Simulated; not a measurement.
# Lu2K2S4, revPBE: a self-consistent calculation at fixed positions

Program: an electronic-structure code (development build), plane waves with its own PAW datasets. The cell is strained, with displaced atoms. It was generated, and needn't be a real material.

## Input

Lengths are in Å, energies in eV and positions fractional. Keys for the starting density, mixing and convergence are left out.

```yaml
crystal:
  lattice:
    - [5.973004, 3.47121, -0.065824]
    - [-1.954325, 3.407685, 0.060093]
    - [1.874773, 1.218066, 7.267346]
  atoms:
    - { symbol: Lu, position: [0.002439, 0.495239, 0.506105] }
    - { symbol: Lu, position: [0.501523, 0.001409, 0.494442] }
    - { symbol: K, position: [0.990072, 0.018718, 0.012411] }
    - { symbol: K, position: [0.49336, 0.505638, 0.000778] }
    - { symbol: S, position: [0.258157, 0.50953, 0.708674] }
    - { symbol: S, position: [0.764381, 0.986817, 0.701696] }
    - { symbol: S, position: [0.253093, 0.008878, 0.283597] }
    - { symbol: S, position: [0.735942, 0.520721, 0.298049] }
kpoints:
  mp_grid: { grid: [3, 5, 3], shift: [0.0, 0.0, 0.5] }
magnetization:
  spin_polarized: false
scf:
  occupations: { method: fermi_dirac }
  lower_state_search: "off"
hamiltonian:
  pseudopotentials: { kind: paw }
  xc: revpbe
basis:
  ecutwfc: 420
```

## Result

- Free energy: -36196.8038 eV per cell, -4524.6005 eV per atom (its zero depends on the PAW datasets)
- Energy extrapolated to zero smearing: -36196.8038 eV per cell
- Valence electrons: 92
- k-points at the start of the run: 23
- Spin: not polarised

Electrons near each atom are the smooth valence density's integral over a sphere (radii in Å: Lu 1.40, K 1.40, S 1.32). The spheres may overlap, only waves up to 11 Å⁻¹ are summed, and the values aren't ionic charges.

| Atom | Electrons |
|---|---|
| Lu 1 | 22.78 |
| Lu 2 | 22.80 |
| K 3 | 7.88 |
| K 4 | 7.89 |
| S 5 | 5.41 |
| S 6 | 5.43 |
| S 7 | 5.41 |
| S 8 | 5.44 |

Long-wave Fourier components of the smooth valence density, as its integral over the cell times exp(-iG·r), in electrons:

| h k l | d, Å | Re | Im |
|---|---|---|---|
| 0 0 1 | 7.286 | -35.9 | -0.64 |
| 1 0 0 | 6.623 | -0.38 | -0.02 |
| 1 0 1 | 5.789 | 0.05 | 1.42 |
| 1 0 -1 | 4.326 | 0.05 | -1.91 |
| 0 1 0 | 3.927 | -0.01 | -0.41 |
| 1 0 2 | 3.662 | -0.16 | -3.43 |
| 0 0 2 | 3.643 | 37.1 | -1.42 |
| 0 1 1 | 3.502 | -0.19 | -1.92 |
| 0 1 -1 | 3.413 | 0.34 | 1.92 |
| 2 0 1 | 3.401 | -23.2 | 1.62 |
| 1 -1 0 | 3.383 | -24.0 | 2.30 |
| 1 1 0 | 3.373 | -25.3 | -0.22 |
| 2 0 0 | 3.312 | 34.5 | 0.71 |
| 1 1 1 | 3.283 | 34.9 | -0.28 |

This state isn't known to be the ground state.
